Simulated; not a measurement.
# O2, PBE: a self-consistent calculation at fixed positions

Program: an electronic-structure code (development build), plane waves with its own PAW datasets. The system is an isolated atom, molecule or cluster in a periodic box.

## Input

Lengths are in Å, energies in eV and positions fractional. Keys for the starting density, mixing and convergence are left out.

```yaml
crystal:
  lattice:
    - [9.646598, 0.0, 0.0]
    - [0.0, 6.648436, 0.0]
    - [0.0, 0.0, 6.030732]
  atoms:
    - { symbol: O, position: [0.578085, 0.048706, 0.039464] }
    - { symbol: O, position: [0.600293, 0.88698, 0.924625] }
kpoints:
  mp_grid: { grid: [1, 1, 1], shift: [0.0, 0.0, 0.0] }
magnetization:
  spin_polarized: false
scf:
  occupations: { method: fermi_dirac }
  lower_state_search: "off"
hamiltonian:
  pseudopotentials: { kind: paw }
  xc: pbe
basis:
  ecutwfc: 420
```

## Result

- Free energy: -1128.9053 eV per cell, -564.4526 eV per atom (its zero depends on the PAW datasets)
- Energy extrapolated to zero smearing: -1128.7666 eV per cell
- Valence electrons: 12
- k-points at the start of the run: 1
- Spin: not polarised

Electrons near each atom are the smooth valence density's integral over a sphere (radii in Å: O 0.95). The spheres may overlap, only waves up to 11 Å⁻¹ are summed, and the values aren't ionic charges.

| Atom | Electrons |
|---|---|
| O 1 | 5.63 |
| O 2 | 5.63 |

Long-wave Fourier components of the smooth valence density, as its integral over the cell times exp(-iG·r), in electrons:

| h k l | d, Å | Re | Im |
|---|---|---|---|
| 1 0 0 | 9.647 | -9.77 | 6.13 |
| 0 1 0 | 6.648 | 9.49 | 1.94 |
| 0 0 1 | 6.031 | 10.1 | 1.15 |
| 1 1 0 | 5.474 | -9.07 | 3.40 |
| 1 -1 0 | 5.474 | -6.47 | 6.18 |
| 1 0 1 | 5.114 | -9.10 | 4.37 |
| 1 0 -1 | 5.114 | -7.48 | 5.97 |
| 2 0 0 | 4.823 | 4.47 | -9.25 |
| 0 1 1 | 4.467 | 6.17 | 2.01 |
| 0 1 -1 | 4.467 | 9.99 | 0.89 |
| 1 1 1 | 4.053 | -6.59 | 1.65 |
| 1 1 -1 | 4.053 | -8.69 | 4.43 |
| 1 -1 1 | 4.053 | -7.61 | 5.78 |
| 1 -1 -1 | 4.053 | -3.67 | 4.39 |

This state isn't known to be the ground state.
